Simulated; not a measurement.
# Pd4Ga4, PBE: a self-consistent calculation at fixed positions

Program: an electronic-structure code (development build), plane waves with its own PAW datasets. The cell is disordered. It was generated, and needn't be a real material.

## Input

Lengths are in Å, energies in eV and positions fractional. Keys for the starting density, mixing and convergence are left out.

```yaml
crystal:
  lattice:
    - [5.775878, -0.999594, -0.158423]
    - [0.522608, 4.106194, 0.0456]
    - [0.225232, -0.464427, 5.091855]
  atoms:
    - { symbol: Pd, position: [0.480145, 0.360882, 0.900399] }
    - { symbol: Pd, position: [0.053891, 0.064405, 0.109943] }
    - { symbol: Pd, position: [0.873996, 0.831116, 0.504366] }
    - { symbol: Pd, position: [0.249547, 0.589181, 0.295034] }
    - { symbol: Ga, position: [0.989565, 0.374138, 0.737949] }
    - { symbol: Ga, position: [0.608284, 0.34274, 0.427807] }
    - { symbol: Ga, position: [0.280364, 0.865443, 0.724996] }
    - { symbol: Ga, position: [0.684289, 0.873007, 0.93476] }
kpoints:
  mp_grid: { grid: [3, 5, 4], shift: [0.5, 0.5, 0.5] }
magnetization:
  spin_polarized: false
scf:
  occupations: { method: fermi_dirac }
  lower_state_search: "off"
hamiltonian:
  pseudopotentials: { kind: paw }
  xc: pbe
basis:
  ecutwfc: 420
```

## Result

- Free energy: -43024.5336 eV per cell, -5378.0667 eV per atom (its zero depends on the PAW datasets)
- Energy extrapolated to zero smearing: -43024.4781 eV per cell
- Valence electrons: 124
- k-points at the start of the run: 30
- Spin: not polarised

Electrons near each atom are the smooth valence density's integral over a sphere (radii in Å: Pd 1.40, Ga 1.40). The spheres may overlap, only waves up to 11 Å⁻¹ are summed, and the values aren't ionic charges.

| Atom | Electrons |
|---|---|
| Pd 1 | 17.65 |
| Pd 2 | 17.63 |
| Pd 3 | 17.71 |
| Pd 4 | 17.53 |
| Ga 5 | 12.25 |
| Ga 6 | 12.08 |
| Ga 7 | 12.44 |
| Ga 8 | 12.41 |

Long-wave Fourier components of the smooth valence density, as the integral over the cell of the density times exp(-iG·r), in electrons:

| h k l | d, Å | Re | Im |
|---|---|---|---|
| 1 0 0 | 5.856 | 6.16 | -4.60 |
| 0 0 1 | 5.102 | 2.25 | 6.67 |
| 0 1 0 | 4.125 | -0.03 | 2.62 |
| 1 0 1 | 3.903 | -14.9 | -12.4 |
| 1 0 -1 | 3.793 | -0.74 | -0.57 |
| 1 -1 0 | 3.442 | 14.8 | 0.38 |
| 0 1 -1 | 3.327 | 7.55 | -14.5 |
| 1 1 0 | 3.306 | 18.8 | 16.1 |
| 0 1 1 | 3.100 | 11.2 | -8.10 |
| 1 -1 1 | 2.961 | 17.8 | 1.76 |
| 2 0 0 | 2.928 | 4.80 | -3.73 |
| 1 1 -1 | 2.829 | -14.7 | 5.25 |
| 1 -1 -1 | 2.757 | 5.96 | 18.6 |
| 1 1 1 | 2.723 | 8.72 | -23.5 |

This state isn't known to be the ground state.
